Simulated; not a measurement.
# Eu2Ge2P2, r2SCAN: a self-consistent calculation at fixed positions

Program: an electronic-structure code (development build), plane waves with its own PAW datasets. The cell is a known structure type with other elements put in, then strained and with its atoms displaced. It was generated, and needn't be a real material.

## Input

Lengths are in Å, energies in eV and positions fractional. Keys for the starting density, mixing and convergence are left out.

```yaml
crystal:
  lattice:
    - [3.989977, -0.043049, -0.096698]
    - [-0.043049, 4.1569, -0.044005]
    - [-0.197645, -0.089945, 8.015647]
  atoms:
    - { symbol: Eu, position: [0.239445, 0.254548, 0.669955] }
    - { symbol: Eu, position: [0.739363, 0.758837, 0.318352] }
    - { symbol: Ge, position: [0.265369, 0.252899, 0.050903] }
    - { symbol: Ge, position: [0.741571, 0.763611, 0.94899] }
    - { symbol: P, position: [0.249826, 0.253604, 0.327763] }
    - { symbol: P, position: [0.741341, 0.743786, 0.667577] }
kpoints:
  mp_grid: { grid: [5, 4, 3], shift: [0.5, 0.5, 0.0] }
magnetization:
  spin_polarized: false
scf:
  occupations: { method: fermi_dirac, width: 0.0413 }
  lower_state_search: standard
hamiltonian:
  pseudopotentials: { kind: paw }
  xc: r2scan
basis:
  ecutwfc: 500
```

## Result

- Free energy: -27675.2948 eV per cell, -4612.5491 eV per atom (its zero depends on the PAW datasets)
- Valence electrons: 72
- Spin: not polarised

Electrons near each atom are the smooth valence density's integral over a sphere (radii in Å: Eu 1.40, Ge 1.40, P 1.39). The spheres may overlap, only waves up to 11 Å⁻¹ are summed, and the values aren't ionic charges.

| Atom | Electrons |
|---|---|
| Eu 1 | 14.80 |
| Eu 2 | 14.78 |
| Ge 3 | 12.93 |
| Ge 4 | 12.90 |
| P 5 | 4.82 |
| P 6 | 4.77 |

Long-wave Fourier components of the smooth valence density, as its integral over the cell times exp(-iG·r), in electrons:

| h k l | d, Å | Re | Im |
|---|---|---|---|
| 0 0 1 | 8.007 | 6.88 | -0.56 |
| 0 1 0 | 4.155 | 0.90 | -0.07 |
| 0 0 2 | 4.003 | 0.70 | -1.13 |
| 1 0 0 | 3.986 | -1.81 | 0.04 |
| 0 1 -1 | 3.723 | -8.18 | 1.20 |
| 0 1 1 | 3.655 | 9.42 | 0.10 |
| 1 0 -1 | 3.640 | -10.2 | -0.66 |
| 1 0 1 | 3.500 | 7.16 | 2.00 |
| 0 1 -2 | 2.916 | 23.6 | -2.29 |
| 1 -1 0 | 2.909 | 40.8 | 2.66 |
| 1 0 -2 | 2.897 | 22.1 | -0.34 |
| 0 1 2 | 2.851 | -22.6 | 0.18 |
| 1 1 0 | 2.845 | -40.1 | 0.81 |
| 1 0 2 | 2.757 | -23.5 | -1.60 |

This state isn't known to be the ground state.
